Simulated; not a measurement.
# Rh6I2Se4Al2Cd, a composed functional +U: a self-consistent calculation at fixed positions

Program: an electronic-structure code (development build), plane waves with its own PAW datasets. The cell is a stack of two films. It was generated, and needn't be a real material.

## Input

Lengths are in Å, energies in eV and positions fractional. Keys for the starting density, mixing and convergence are left out.

```yaml
crystal:
  lattice:
    - [6.680512, -0.041393, 0.011933]
    - [2.840212, 5.294448, 0.053476]
    - [0.02019, 0.100019, 11.033495]
  atoms:
    - { symbol: Rh, position: [0.148968, 0.89586, 0.329856] }
    - { symbol: Rh, position: [0.470014, 0.7273, 0.097119] }
    - { symbol: Rh, position: [0.640977, 0.944055, 0.315981] }
    - { symbol: Rh, position: [0.441949, 0.260789, 0.106794] }
    - { symbol: Rh, position: [0.170373, 0.406238, 0.332697] }
    - { symbol: Rh, position: [0.953762, 0.2815, 0.10281] }
    - { symbol: I, position: [0.657668, 0.449375, 0.319145] }
    - { symbol: I, position: [0.934432, 0.770398, 0.113384] }
    - { symbol: Se, position: [0.801316, 0.798314, 0.815346] }
    - { symbol: Se, position: [0.232764, 0.097184, 0.687733] }
    - { symbol: Se, position: [0.568743, 0.380271, 0.556778] }
    - { symbol: Se, position: [0.436911, 0.49975, 0.909634] }
    - { symbol: Al, position: [0.530702, 0.10722, 0.742024] }
    - { symbol: Al, position: [0.112611, 0.890299, 0.847447] }
    - { symbol: Cd, position: [0.878418, 0.468888, 0.611355] }
kpoints:
  mp_grid: { grid: [3, 4, 2], shift: [0.0, 0.0, 0.5] }
magnetization:
  spin_polarized: false
scf:
  occupations: { method: gaussian, width: 0.0132 }
  lower_state_search: "off"
hamiltonian:
  pseudopotentials: { kind: paw }
  xc: { exchange: pbe, correlation: pbe }
  hubbard:
    projectors: all-electron-ortho-atomic
    sites: [{ species: Rh, l: d, u_eff: 1.28 }]
basis:
  ecutwfc: 420
```

## Result

- Free energy: -84634.0310 eV per cell, -5642.2687 eV per atom (its zero depends on the PAW datasets)
- Energy extrapolated to zero smearing: -84634.0305 eV per cell
- Valence electrons: 226
- k-points at the start of the run: 12
- Spin: not polarised

Electrons near each atom are the smooth valence density's integral over a sphere (radii in Å: Rh 1.40, I 1.40, Se 1.40, Al 1.40, Cd 1.40). The spheres may overlap, only waves up to 11 Å⁻¹ are summed, and the values aren't ionic charges.

| Atom | Electrons |
|---|---|
| Rh 1 | 15.76 |
| Rh 2 | 15.91 |
| Rh 3 | 15.87 |
| Rh 4 | 15.87 |
| Rh 5 | 15.80 |
| Rh 6 | 15.82 |
| I 7 | 14.91 |
| I 8 | 14.89 |
| Se 9 | 15.27 |
| Se 10 | 15.28 |
| Se 11 | 15.02 |
| Se 12 | 15.05 |
| Al 13 | 2.73 |
| Al 14 | 1.98 |
| Cd 15 | 18.74 |

Eigenvalues of the Hubbard occupation matrices (for one spin):

- Rh 1 4d: 0.72 0.83 0.86 0.89 0.94
- Rh 2 4d: 0.73 0.76 0.85 0.92 0.95
- Rh 3 4d: 0.74 0.81 0.85 0.91 0.93
- Rh 4 4d: 0.67 0.77 0.89 0.92 0.94
- Rh 5 4d: 0.72 0.81 0.88 0.89 0.94
- Rh 6 4d: 0.74 0.83 0.84 0.88 0.94

Long-wave Fourier components of the smooth valence density, as its integral over the cell times exp(-iG·r), in electrons:

| h k l | d, Å | Re | Im |
|---|---|---|---|
| 0 0 1 | 11.032 | 7.60 | -38.9 |
| 1 0 0 | 5.906 | -10.2 | 11.6 |
| 0 0 2 | 5.516 | -22.2 | -21.4 |
| 1 1 0 | 5.398 | -3.87 | -6.68 |
| 0 1 0 | 5.311 | -27.1 | -6.71 |
| 1 0 -1 | 5.219 | -3.96 | -8.44 |
| 1 0 1 | 5.196 | -13.3 | -2.33 |
| 1 1 1 | 4.875 | 12.6 | 7.36 |
| 1 1 -1 | 4.823 | -5.48 | 24.7 |
| 0 1 1 | 4.820 | 7.41 | 15.8 |
| 0 1 -1 | 4.752 | 3.75 | 22.0 |
| 1 0 -2 | 4.042 | -20.7 | 12.4 |
| 1 0 2 | 4.021 | -7.48 | -7.49 |
| 1 1 2 | 3.884 | -3.91 | 11.7 |

This state isn't known to be the ground state.
